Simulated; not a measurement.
# Zn2Pd2, PBE: a self-consistent calculation at fixed positions

Program: an electronic-structure code (development build), plane waves with its own PAW datasets. The cell is strained, with displaced atoms. It was generated, and needn't be a real material.

## Input

Lengths are in Å, energies in eV and positions fractional. Keys for the starting density, mixing and convergence are left out.

```yaml
crystal:
  lattice:
    - [4.10627, 0.003357, 0.008504]
    - [0.003357, 4.104741, -0.008098]
    - [0.00694, -0.006608, 3.350638]
  atoms:
    - { symbol: Zn, position: [0.941187, 0.515433, 0.479586] }
    - { symbol: Zn, position: [0.553207, 0.98727, 0.512111] }
    - { symbol: Pd, position: [0.898734, 0.957074, 0.080431] }
    - { symbol: Pd, position: [0.487544, 0.509578, 0.970561] }
kpoints:
  mp_grid: { grid: [5, 5, 5], shift: [0.0, 0.0, 0.0] }
magnetization:
  spin_polarized: false
scf:
  occupations: { method: fermi_dirac }
  lower_state_search: "off"
hamiltonian:
  pseudopotentials: { kind: paw }
  xc: pbe
basis:
  ecutwfc: 420
```

## Result

- Free energy: -20583.0500 eV per cell, -5145.7625 eV per atom (its zero depends on the PAW datasets)
- Energy extrapolated to zero smearing: -20583.0238 eV per cell
- Valence electrons: 60
- k-points at the start of the run: 63
- Spin: not polarised

Electrons near each atom are the smooth valence density's integral over a sphere (radii in Å: Zn 1.40, Pd 1.40). The spheres may overlap, only waves up to 11 Å⁻¹ are summed, and the values aren't ionic charges.

| Atom | Electrons |
|---|---|
| Zn 1 | 11.75 |
| Zn 2 | 12.25 |
| Pd 3 | 17.88 |
| Pd 4 | 17.49 |

Long-wave Fourier components of the smooth valence density, as its integral over the cell times exp(-iG·r), in electrons:

| h k l | d, Å | Re | Im |
|---|---|---|---|
| 1 0 0 | 4.106 | -2.86 | 14.0 |
| 0 1 0 | 4.105 | -0.47 | 6.36 |
| 0 0 1 | 3.351 | 5.73 | -4.29 |
| 1 1 0 | 2.905 | 2.33 | 9.02 |
| 1 -1 0 | 2.901 | 6.87 | 5.25 |
| 1 0 1 | 2.601 | 0.57 | -8.12 |
| 0 1 -1 | 2.601 | -2.75 | 6.75 |
| 1 0 -1 | 2.591 | -5.99 | 6.58 |
| 0 1 1 | 2.591 | -0.20 | -3.47 |
| 1 -1 1 | 2.199 | 28.1 | 2.12 |
| 1 1 1 | 2.195 | 28.8 | 5.43 |
| 1 1 -1 | 2.195 | 23.1 | 6.64 |
| 1 -1 -1 | 2.187 | 26.6 | 6.02 |
| 2 0 0 | 2.053 | 19.7 | 8.87 |

This state isn't known to be the ground state.
